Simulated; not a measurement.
# GeCs2F6, r2SCAN: a self-consistent calculation at fixed positions

Program: an electronic-structure code (development build), plane waves with its own PAW datasets. The cell matches entry 1010286 of the Crystallography Open Database, at 0.988 times its volume per atom.

## Input

Lengths are in Å, energies in eV and positions fractional. Keys for the starting density, mixing and convergence are left out.

```yaml
crystal:
  lattice:
    - [0.0, 4.477449, 4.477449]
    - [4.477449, 0.0, 4.477449]
    - [4.477449, 4.477449, 0.0]
  atoms:
    - { symbol: Ge, position: [0.0, 0.0, 0.0] }
    - { symbol: Cs, position: [0.25, 0.25, 0.25] }
    - { symbol: Cs, position: [0.75, 0.75, 0.75] }
    - { symbol: F, position: [0.8, 0.2, 0.2] }
    - { symbol: F, position: [0.2, 0.8, 0.2] }
    - { symbol: F, position: [0.2, 0.8, 0.8] }
    - { symbol: F, position: [0.8, 0.2, 0.8] }
    - { symbol: F, position: [0.2, 0.2, 0.8] }
    - { symbol: F, position: [0.8, 0.8, 0.2] }
kpoints:
  mp_grid: { grid: [4, 4, 4], shift: [0.0, 0.0, 0.0] }
magnetization:
  spin_polarized: false
scf:
  occupations: { method: gaussian, width: 0.2848 }
  lower_state_search: "off"
hamiltonian:
  pseudopotentials: { kind: paw }
  xc: r2scan
basis:
  ecutwfc: 500
```

## Result

- Free energy: -20543.0185 eV per cell, -2282.5576 eV per atom (its zero depends on the PAW datasets)
- Energy extrapolated to zero smearing: -20543.0185 eV per cell
- Valence electrons: 74
- k-points at the start of the run: 8
- Spin: not polarised

Electrons near each atom are the smooth valence density's integral over a sphere (radii in Å: Ge 1.40, Cs 1.40, F 0.96). The spheres may overlap, only waves up to 11 Å⁻¹ are summed, and the values aren't ionic charges.

| Atom | Electrons |
|---|---|
| Ge 1 | 15.48 |
| Cs 2 | 6.65 |
| Cs 3 | 6.65 |
| F 4 | 6.78 |
| F 5 | 6.78 |
| F 6 | 6.78 |
| F 7 | 6.78 |
| F 8 | 6.78 |
| F 9 | 6.78 |

Long-wave Fourier components of the smooth valence density, as its integral over the cell times exp(-iG·r), in electrons:

| h k l | d, Å | Re | Im |
|---|---|---|---|
| 0 0 1 | 5.170 | 23.8 | 0.00 |
| 0 1 0 | 5.170 | 23.8 | 0.00 |
| 1 0 0 | 5.170 | 23.8 | 0.00 |
| 1 1 1 | 5.170 | 23.8 | 0.00 |
| 0 1 1 | 4.477 | 15.8 | 0.00 |
| 1 0 1 | 4.477 | 15.8 | 0.00 |
| 1 1 0 | 4.477 | 15.8 | 0.00 |
| 0 1 -1 | 3.166 | 9.28 | 0.00 |
| 1 0 -1 | 3.166 | 9.28 | 0.00 |
| 1 1 2 | 3.166 | 9.28 | 0.00 |
| 1 -1 0 | 3.166 | 9.28 | 0.00 |
| 1 2 1 | 3.166 | 9.28 | 0.00 |
| 2 1 1 | 3.166 | 9.28 | 0.00 |
| 0 1 2 | 2.700 | 6.89 | 0.00 |

This state isn't known to be the ground state.
